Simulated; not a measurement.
# F12V2Hf2Cl, a composed functional: a self-consistent calculation at fixed positions

Program: an electronic-structure code (development build), plane waves with its own PAW datasets. The cell is a crystal's, with a point defect. It was generated, and needn't be a real material.

## Input

Lengths are in Å, energies in eV and positions fractional. Keys for the starting density, mixing and convergence are left out.

```yaml
crystal:
  lattice:
    - [-8.57607, 4.287683, 4.286823]
    - [4.28912, -0.000621, 4.289615]
    - [4.288577, 4.288847, -7.9e-05]
  atoms:
    - { symbol: F, position: [0.114407, 0.337707, 0.898364] }
    - { symbol: F, position: [0.619709, 0.832533, 0.395568] }
    - { symbol: F, position: [0.384622, 0.12028, 0.646601] }
    - { symbol: F, position: [0.881757, 0.637742, 0.108003] }
    - { symbol: F, position: [0.368585, 0.625446, 0.613466] }
    - { symbol: F, position: [0.862749, 0.136743, 0.10211] }
    - { symbol: F, position: [0.120922, 0.875461, 0.874517] }
    - { symbol: F, position: [0.623692, 0.369033, 0.358171] }
    - { symbol: F, position: [0.13818, 0.871754, 0.361996] }
    - { symbol: F, position: [0.627519, 0.373165, 0.880779] }
    - { symbol: F, position: [0.376177, 0.628303, 0.112861] }
    - { symbol: F, position: [0.876785, 0.145222, 0.640501] }
    - { symbol: V, position: [0.260036, 0.750081, 0.762629] }
    - { symbol: V, position: [0.756199, 0.240963, 0.269151] }
    - { symbol: Hf, position: [0.996706, 0.00052, 0.9989] }
    - { symbol: Hf, position: [0.486152, 0.510399, 0.472123] }
    - { symbol: Cl, position: [0.342894, 0.119361, 0.09991] }
kpoints:
  mp_grid: { grid: [2, 4, 4], shift: [0.5, 0.5, 0.5] }
magnetization:
  spin_polarized: false
scf:
  occupations: { method: fermi_dirac }
  lower_state_search: "off"
hamiltonian:
  pseudopotentials: { kind: paw }
  xc: { exchange: r2scan, correlation: pbesol }
basis:
  ecutwfc: 500
```

## Result

- Free energy: -48169.5809 eV per cell, -2833.5048 eV per atom (its zero depends on the PAW datasets)
- Energy extrapolated to zero smearing: -48169.2976 eV per cell
- Valence electrons: 169
- k-points at the start of the run: 16
- Spin: not polarised

Electrons near each atom are the smooth valence density's integral over a sphere (radii in Å: F 0.96, V 1.40, Hf 1.40, Cl 1.28). The spheres may overlap, only waves up to 11 Å⁻¹ are summed, and the values aren't ionic charges.

| Atom | Electrons |
|---|---|
| F 1 | 6.78 |
| F 2 | 6.77 |
| F 3 | 6.74 |
| F 4 | 6.76 |
| F 5 | 6.75 |
| F 6 | 6.75 |
| F 7 | 6.74 |
| F 8 | 6.73 |
| F 9 | 6.73 |
| F 10 | 6.70 |
| F 11 | 6.79 |
| F 12 | 6.77 |
| V 13 | 11.63 |
| V 14 | 11.63 |
| Hf 15 | 23.93 |
| Hf 16 | 23.76 |
| Cl 17 | 6.23 |

Long-wave Fourier components of the smooth valence density, as its integral over the cell times exp(-iG·r), in electrons:

| h k l | d, Å | Re | Im |
|---|---|---|---|
| 1 0 0 | 9.902 | -4.36 | -7.06 |
| 0 1 0 | 5.173 | 4.55 | -3.00 |
| 0 0 1 | 5.173 | 8.11 | -5.77 |
| 1 -1 -1 | 5.173 | 5.94 | -4.01 |
| 1 -1 0 | 4.953 | 22.0 | -0.81 |
| 1 0 -1 | 4.952 | 26.3 | -8.09 |
| 0 1 1 | 4.952 | 26.6 | -1.94 |
| 2 0 0 | 4.951 | 20.2 | 11.8 |
| 1 1 0 | 4.289 | 81.0 | -4.46 |
| 1 0 1 | 4.289 | 79.4 | 2.77 |
| 2 -1 -1 | 4.288 | 80.1 | -1.58 |
| 2 -1 0 | 3.936 | -4.79 | -1.47 |
| 1 1 1 | 3.935 | -2.16 | -1.55 |
| 2 0 -1 | 3.935 | 0.36 | 2.59 |

This state isn't known to be the ground state.
